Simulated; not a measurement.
# I6Rb2Na, r2SCAN: a self-consistent calculation at fixed positions

Program: an electronic-structure code (development build), plane waves with its own PAW datasets. The cell is a known structure type with other elements put in, then strained and with its atoms displaced. It was generated, and needn't be a real material.

## Input

Lengths are in Å, energies in eV and positions fractional. Keys for the starting density, mixing and convergence are left out.

```yaml
crystal:
  lattice:
    - [0.078755, 5.872348, 5.837374]
    - [5.88222, -0.049525, 5.965654]
    - [5.836932, 5.95534, -0.004237]
  atoms:
    - { symbol: I, position: [0.742926, 0.272071, 0.252918] }
    - { symbol: I, position: [0.268698, 0.737958, 0.244843] }
    - { symbol: I, position: [0.271937, 0.722289, 0.766692] }
    - { symbol: I, position: [0.7612, 0.210496, 0.770873] }
    - { symbol: I, position: [0.250601, 0.215654, 0.748403] }
    - { symbol: I, position: [0.822511, 0.719297, 0.205789] }
    - { symbol: Rb, position: [0.186367, 0.26895, 0.27159] }
    - { symbol: Rb, position: [0.72745, 0.742394, 0.760658] }
    - { symbol: Na, position: [0.961183, 0.01416, 0.993907] }
kpoints:
  mp_grid: { grid: [3, 3, 3], shift: [0.5, 0.0, 0.5] }
magnetization:
  spin_polarized: false
scf:
  occupations: { method: fermi_dirac }
  lower_state_search: "off"
hamiltonian:
  pseudopotentials: { kind: paw }
  xc: r2scan
basis:
  ecutwfc: 500
```

## Result

- Free energy: -53219.3673 eV per cell, -5913.2630 eV per atom (its zero depends on the PAW datasets)
- Energy extrapolated to zero smearing: -53219.1047 eV per cell
- Valence electrons: 129
- k-points at the start of the run: 14
- Spin: not polarised

Electrons near each atom are the smooth valence density's integral over a sphere (radii in Å: I 1.40, Rb 1.40, Na 1.40). The spheres may overlap, only waves up to 11 Å⁻¹ are summed, and the values aren't ionic charges.

| Atom | Electrons |
|---|---|
| I 1 | 15.01 |
| I 2 | 14.99 |
| I 3 | 14.99 |
| I 4 | 15.09 |
| I 5 | 15.02 |
| I 6 | 15.06 |
| Rb 7 | 7.44 |
| Rb 8 | 7.43 |
| Na 9 | 8.57 |

Long-wave Fourier components of the smooth valence density, as its integral over the cell times exp(-iG·r), in electrons:

| h k l | d, Å | Re | Im |
|---|---|---|---|
| 0 1 0 | 6.883 | 5.15 | -0.35 |
| 0 0 1 | 6.811 | 15.5 | 0.77 |
| 1 1 1 | 6.808 | 9.49 | 1.99 |
| 1 0 0 | 6.686 | 12.9 | 1.17 |
| 1 0 1 | 5.937 | 23.0 | -1.57 |
| 1 1 0 | 5.902 | 24.3 | -0.16 |
| 0 1 1 | 5.819 | 21.7 | 15.9 |
| 0 1 -1 | 4.234 | -6.10 | -5.06 |
| 1 2 1 | 4.188 | -5.30 | 0.22 |
| 1 1 2 | 4.169 | -7.30 | 13.3 |
| 1 -1 0 | 4.143 | -8.97 | 3.42 |
| 2 1 1 | 4.139 | -7.07 | 8.73 |
| 1 0 -1 | 4.100 | -4.53 | 12.8 |
| 1 2 0 | 3.597 | 1.12 | 0.55 |

This state isn't known to be the ground state.
